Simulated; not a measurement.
# Cd3Hg, PBEsol with spin-orbit coupling: a self-consistent calculation at fixed positions

Program: an electronic-structure code (development build), plane waves with its own PAW datasets. The cell is a crystal's, with a point defect. It was generated, and needn't be a real material.

## Input

Lengths are in Å, energies in eV and positions fractional. Keys for the starting density, mixing and convergence are left out.

```yaml
crystal:
  lattice:
    - [4.699732, 2.399675, 0.18933]
    - [-1.581626, 2.425741, 0.071309]
    - [0.111287, 0.219536, 5.729446]
  atoms:
    - { symbol: Cd, position: [0.179, 0.508394, 0.253393] }
    - { symbol: Cd, position: [0.682822, 0.018348, 0.247333] }
    - { symbol: Cd, position: [0.349271, 0.006559, 0.750224] }
    - { symbol: Hg, position: [0.821465, 0.490624, 0.741216] }
kpoints:
  mp_grid: { grid: [4, 6, 3], shift: [0.5, 0.0, 0.0] }
magnetization:
  noncollinear: true
  spin_orbit: true
scf:
  occupations: { method: fermi_dirac, width: 0.0992 }
hamiltonian:
  pseudopotentials: { kind: paw_fr }
  xc: pbesol
basis:
  ecutwfc: 420
```

## Result

- Free energy: -38267.9114 eV per cell, -9566.9778 eV per atom (its zero depends on the PAW datasets)
- Energy extrapolated to zero smearing: -38267.8939 eV per cell
- Valence electrons: 80
- k-points at the start of the run: 36
- Spin: spinor wavefunctions, with every site's spin moment under 0.01 μB

Electrons near each atom are the smooth valence density's integral over a sphere (radii in Å: Cd 1.40, Hg 1.40). The spheres may overlap, only waves up to 11 Å⁻¹ are summed, and the values aren't ionic charges.

| Atom | Electrons |
|---|---|
| Cd 1 | 18.75 |
| Cd 2 | 18.75 |
| Cd 3 | 18.76 |
| Hg 4 | 18.63 |

Long-wave Fourier components of the smooth valence density, as its integral over the cell times exp(-iG·r), in electrons:

| h k l | d, Å | Re | Im |
|---|---|---|---|
| 0 0 1 | 5.712 | -1.00 | -0.34 |
| 1 0 0 | 5.236 | -2.36 | 1.38 |
| 1 0 1 | 4.014 | -1.32 | -3.20 |
| 1 0 -1 | 3.722 | -0.03 | 2.70 |
| 0 1 0 | 2.877 | 0.94 | -2.06 |
| 0 0 2 | 2.856 | -50.8 | -1.16 |
| 1 -1 0 | 2.645 | -24.2 | 1.32 |
| 0 1 1 | 2.627 | 1.48 | 1.22 |
| 2 0 0 | 2.618 | -26.3 | 1.59 |
| 1 0 2 | 2.591 | 4.03 | -0.23 |
| 0 1 -1 | 2.515 | 0.66 | -1.29 |
| 2 0 1 | 2.451 | -35.8 | 4.42 |
| 1 0 -2 | 2.431 | 0.25 | 0.21 |
| 1 1 0 | 2.413 | -18.4 | 3.01 |

This state isn't known to be the ground state.
